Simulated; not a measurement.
# Ni6Ta2, PBE: a self-consistent calculation at fixed positions

Program: an electronic-structure code (development build), plane waves with its own PAW datasets. The cell matches entry 1538644 of the Crystallography Open Database, at 0.971 times its volume per atom.

## Input

Lengths are in Å, energies in eV and positions fractional. Keys for the starting density, mixing and convergence are left out.

```yaml
crystal:
  lattice:
    - [5.064632, 0.0, 0.0]
    - [0.0, 4.208973, 0.0]
    - [0.0, 0.0, 4.498154]
  atoms:
    - { symbol: Ni, position: [0.0, 0.5, 0.345] }
    - { symbol: Ni, position: [0.5, 0.0, 0.655] }
    - { symbol: Ni, position: [0.25, 0.0, 0.155] }
    - { symbol: Ni, position: [0.75, 0.0, 0.155] }
    - { symbol: Ni, position: [0.75, 0.5, 0.845] }
    - { symbol: Ni, position: [0.25, 0.5, 0.845] }
    - { symbol: Ta, position: [0.0, 0.0, 0.655] }
    - { symbol: Ta, position: [0.5, 0.5, 0.345] }
kpoints:
  mp_grid: { grid: [4, 4, 4], shift: [0.0, 0.0, 0.5] }
magnetization:
  spin_polarized: false
scf:
  occupations: { method: fermi_dirac }
  lower_state_search: "off"
hamiltonian:
  pseudopotentials: { kind: paw }
  xc: pbe
basis:
  ecutwfc: 420
```

## Result

- Free energy: -54905.6423 eV per cell, -6863.2053 eV per atom (its zero depends on the PAW datasets)
- Energy extrapolated to zero smearing: -54905.5695 eV per cell
- Valence electrons: 134
- k-points at the start of the run: 18
- Spin: not polarised

Electrons near each atom are the smooth valence density's integral over a sphere (radii in Å: Ni 1.38, Ta 1.40). The spheres may overlap, only waves up to 11 Å⁻¹ are summed, and the values aren't ionic charges.

| Atom | Electrons |
|---|---|
| Ni 1 | 18.17 |
| Ni 2 | 18.17 |
| Ni 3 | 18.11 |
| Ni 4 | 18.11 |
| Ni 5 | 18.11 |
| Ni 6 | 18.11 |
| Ta 7 | 11.55 |
| Ta 8 | 11.55 |

Long-wave Fourier components of the smooth valence density, as its integral over the cell times exp(-iG·r), in electrons:

| h k l | d, Å | Re | Im |
|---|---|---|---|
| 0 0 1 | 4.498 | 7.18 | 0.00 |
| 1 0 1 | 3.363 | 0.00 | -11.4 |
| 1 0 -1 | 3.363 | 0.00 | 11.4 |
| 1 1 0 | 3.237 | -14.0 | 0.00 |
| 1 -1 0 | 3.237 | -14.0 | 0.00 |
| 0 1 1 | 3.073 | 0.00 | -11.7 |
| 0 1 -1 | 3.073 | 0.00 | 11.7 |
| 1 1 1 | 2.627 | 8.11 | 0.00 |
| 1 1 -1 | 2.627 | 8.11 | 0.00 |
| 1 -1 1 | 2.627 | 8.11 | 0.00 |
| 1 -1 -1 | 2.627 | 8.11 | 0.00 |
| 2 0 0 | 2.532 | -14.3 | 0.00 |
| 0 0 2 | 2.249 | -28.4 | 0.00 |
| 2 0 1 | 2.207 | -42.7 | 0.00 |

This state isn't known to be the ground state.
